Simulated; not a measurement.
# PdO2Ag2, a composed functional: a self-consistent calculation at fixed positions

Program: an electronic-structure code (development build), plane waves with its own PAW datasets. The cell is strained, with displaced atoms. It was generated, and needn't be a real material.

## Input

Lengths are in Å, energies in eV and positions fractional. Keys for the starting density, mixing and convergence are left out.

```yaml
crystal:
  lattice:
    - [0.028067, 3.007318, -0.02976]
    - [4.601374, 0.042504, -0.021521]
    - [2.338101, 1.573873, -4.952506]
  atoms:
    - { symbol: Pd, position: [0.961945, 0.034404, 0.97578], spin: 1.0 }
    - { symbol: O, position: [0.369598, 0.884137, 0.240164] }
    - { symbol: O, position: [0.681589, 0.171159, 0.680386] }
    - { symbol: Ag, position: [0.374547, 0.363337, 0.235524] }
    - { symbol: Ag, position: [0.699767, 0.625953, 0.715346] }
kpoints:
  mp_grid: { grid: [4, 3, 2], shift: [0, 0, 0] }
magnetization:
  spin_polarized: true
scf:
  occupations: { method: fermi_dirac }
hamiltonian:
  pseudopotentials: { kind: paw }
  xc: { exchange: pbe, correlation: pbe, exx: { coeff: 0.338 } }
basis:
  ecutwfc: 420
```

## Result

The hybrid ran on the mesh above. Its free energy and density were then corrected to a 6×4×4 mesh, by adding the change that a PBE run showed between the two meshes.

- Free energy: -23293.5513 eV per cell, -4658.7103 eV per atom (its zero depends on the PAW datasets)
- Valence electrons: 68
- k-points at the start of the run: 14
- Spin: collinear, with every site's spin moment under 0.01 μB

Electrons near each atom are the smooth valence density's integral over a sphere (radii in Å: Pd 1.40, O 0.95, Ag 1.40). The spheres may overlap, only waves up to 11 Å⁻¹ are summed, and the values aren't ionic charges.

| Atom | Electrons |
|---|---|
| Pd 1 | 17.73 |
| O 2 | 5.70 |
| O 3 | 5.64 |
| Ag 4 | 18.05 |
| Ag 5 | 18.06 |

Long-wave Fourier components of the smooth valence density, as its integral over the cell times exp(-iG·r), in electrons:

| h k l | d, Å | Re | Im |
|---|---|---|---|
| 0 0 1 | 4.926 | 10.9 | 1.48 |
| 0 1 1 | 4.183 | 0.19 | -4.30 |
| 0 1 0 | 4.154 | -0.56 | -4.84 |
| 1 0 1 | 2.892 | -15.9 | 5.37 |
| 1 0 0 | 2.860 | -6.33 | 6.37 |
| 0 1 2 | 2.684 | 20.4 | 4.59 |
| 0 1 -1 | 2.661 | 20.8 | -2.93 |
| 1 1 1 | 2.538 | 23.7 | 1.40 |
| 1 -1 0 | 2.496 | 21.7 | -1.42 |
| 0 0 2 | 2.463 | -17.2 | -6.97 |
| 0 2 1 | 2.300 | 35.1 | 1.37 |
| 1 1 2 | 2.276 | 11.9 | 3.23 |
| 1 0 2 | 2.240 | 25.0 | 7.32 |
| 1 1 0 | 2.237 | 5.55 | 0.50 |

This state isn't known to be the ground state.
